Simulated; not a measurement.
# F6RhO2, PBE: a self-consistent calculation at fixed positions

Program: an electronic-structure code (development build), plane waves with its own PAW datasets. The cell is a crystal's, with a point defect. It was generated, and needn't be a real material.

## Input

Lengths are in Å, energies in eV and positions fractional. Keys for the starting density, mixing and convergence are left out.

```yaml
crystal:
  lattice:
    - [5.07534, -0.156834, 0.068288]
    - [0.928549, 4.84021, 0.072802]
    - [0.066915, 1.052651, 4.970311]
  atoms:
    - { symbol: F, position: [0.985766, 0.007937, 0.015495] }
    - { symbol: Rh, position: [0.101315, 0.26538, 0.666421] }
    - { symbol: F, position: [0.910298, 0.757574, 0.300016] }
    - { symbol: O, position: [0.522342, 0.576902, 0.566501] }
    - { symbol: O, position: [0.446191, 0.43349, 0.42922] }
    - { symbol: F, position: [0.22738, 0.689822, 0.893311] }
    - { symbol: F, position: [0.781287, 0.326338, 0.094197] }
    - { symbol: F, position: [0.29775, 0.031927, 0.217014] }
    - { symbol: F, position: [0.659382, 0.973147, 0.817316] }
kpoints:
  mp_grid: { grid: [4, 4, 4], shift: [0.0, 0.0, 0.0] }
magnetization:
  spin_polarized: false
scf:
  occupations: { method: fermi_dirac }
  lower_state_search: "off"
hamiltonian:
  pseudopotentials: { kind: paw }
  xc: pbe
basis:
  ecutwfc: 420
```

## Result

- Free energy: -12362.7738 eV per cell, -1373.6415 eV per atom (its zero depends on the PAW datasets)
- Energy extrapolated to zero smearing: -12362.5269 eV per cell
- Valence electrons: 71
- k-points at the start of the run: 36
- Spin: not polarised

Electrons near each atom are the smooth valence density's integral over a sphere (radii in Å: F 0.96, Rh 1.40, O 0.95). The spheres may overlap, only waves up to 11 Å⁻¹ are summed, and the values aren't ionic charges.

| Atom | Electrons |
|---|---|
| F 1 | 6.43 |
| Rh 2 | 15.41 |
| F 3 | 6.46 |
| O 4 | 5.82 |
| O 5 | 5.86 |
| F 6 | 6.45 |
| F 7 | 6.44 |
| F 8 | 6.44 |
| F 9 | 6.44 |

Long-wave Fourier components of the smooth valence density, as its integral over the cell times exp(-iG·r), in electrons:

| h k l | d, Å | Re | Im |
|---|---|---|---|
| 1 0 0 | 5.014 | 9.51 | -6.01 |
| 0 0 1 | 4.955 | 2.30 | 5.10 |
| 0 1 0 | 4.748 | 3.22 | -7.06 |
| 0 1 1 | 3.881 | 19.5 | 1.99 |
| 1 1 0 | 3.756 | 4.60 | -4.71 |
| 1 0 -1 | 3.552 | 2.14 | 3.18 |
| 1 0 1 | 3.498 | 12.0 | 6.57 |
| 1 1 1 | 3.259 | 11.1 | -2.06 |
| 1 -1 0 | 3.204 | 9.02 | 6.12 |
| 0 1 -1 | 3.104 | 7.00 | 4.93 |
| 1 -1 -1 | 2.909 | 8.63 | -2.01 |
| 1 1 -1 | 2.783 | 7.03 | 5.93 |
| 1 -1 1 | 2.515 | -34.5 | -3.00 |
| 2 0 0 | 2.507 | 0.49 | -3.40 |

This state isn't known to be the ground state.
